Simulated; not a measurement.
# O2Nd2F2, r2SCAN: a self-consistent calculation at fixed positions

Program: an electronic-structure code (development build), plane waves with its own PAW datasets. The cell is a slab in vacuum. It was generated, and needn't be a real material.

## Input

Lengths are in Å, energies in eV and positions fractional. Keys for the starting density, mixing and convergence are left out.

```yaml
crystal:
  lattice:
    - [3.892116, 0.0, 0.0]
    - [-0.007543, -6.833708, 0.0]
    - [0.0, 0.0, 18.68627193]
  atoms:
    - { symbol: O, position: [0.98368, 0.313102, 0.45487939] }
    - { symbol: O, position: [0.505429, 0.527466, 0.54512061] }
    - { symbol: Nd, position: [0.013984, 0.637442, 0.48730892], spin: 3.0 }
    - { symbol: Nd, position: [0.44225, 0.165511, 0.4905163], spin: 3.0 }
    - { symbol: F, position: [0.027937, 0.939773, 0.52023128] }
    - { symbol: F, position: [0.475192, 0.886619, 0.45497213] }
kpoints:
  mp_grid: { grid: [5, 3, 1], shift: [0.0, 0.5, 0.0] }
magnetization:
  spin_polarized: true
scf:
  occupations: { method: fermi_dirac }
hamiltonian:
  pseudopotentials: { kind: paw }
  xc: r2scan
efield:
  axis: 3
  dipole_correction: true
basis:
  ecutwfc: 500
```

## Result

- Free energy: -17456.3811 eV per cell, -2909.3969 eV per atom (its zero depends on the PAW datasets)
- Energy extrapolated to zero smearing: -17456.3810 eV per cell
- Valence electrons: 54
- k-points at the start of the run: 8
- Spin: collinear
- Total spin moment of the cell: about 6.0 μB

Electrons near each atom are the smooth valence density's integral over a sphere (radii in Å: O 0.95, Nd 1.40, F 0.96). The spheres may overlap, only waves up to 11 Å⁻¹ are summed, and the values aren't ionic charges. The spin moments are the program's own, from other spheres that don't overlap.

| Atom | Electrons | Spin moment, μB |
|---|---|---|
| O 1 | 5.71 | -0.05 |
| O 2 | 5.60 | -0.07 |
| Nd 3 | 11.56 | 2.86 |
| Nd 4 | 11.69 | 2.80 |
| F 5 | 6.81 | -0.01 |
| F 6 | 6.82 | -0.01 |

Long-wave Fourier components of the smooth valence density, as its integral over the cell times exp(-iG·r), in electrons:

| h k l | d, Å | Re | Im |
|---|---|---|---|
| 0 0 1 | 18.686 | -52.3 | -2.89 |
| 0 0 2 | 9.343 | 47.5 | 5.39 |
| 0 1 0 | 6.834 | 1.54 | 1.32 |
| 0 1 1 | 6.418 | -2.56 | -2.77 |
| 0 1 -1 | 6.418 | -0.78 | 0.16 |
| 0 0 3 | 6.229 | -40.3 | -7.19 |
| 0 1 2 | 5.516 | 3.65 | 3.94 |
| 0 1 -2 | 5.516 | 0.38 | -1.40 |
| 0 0 4 | 4.672 | 31.9 | 8.12 |
| 0 1 3 | 4.603 | -4.61 | -4.60 |
| 0 1 -3 | 4.603 | -0.30 | 2.22 |
| 1 0 0 | 3.892 | 0.48 | -5.05 |
| 0 1 4 | 3.857 | 5.29 | 4.61 |
| 0 1 -4 | 3.857 | 0.46 | -2.55 |

This state isn't known to be the ground state. An open f shell has many self-consistent states, and a run often ends in a higher one.
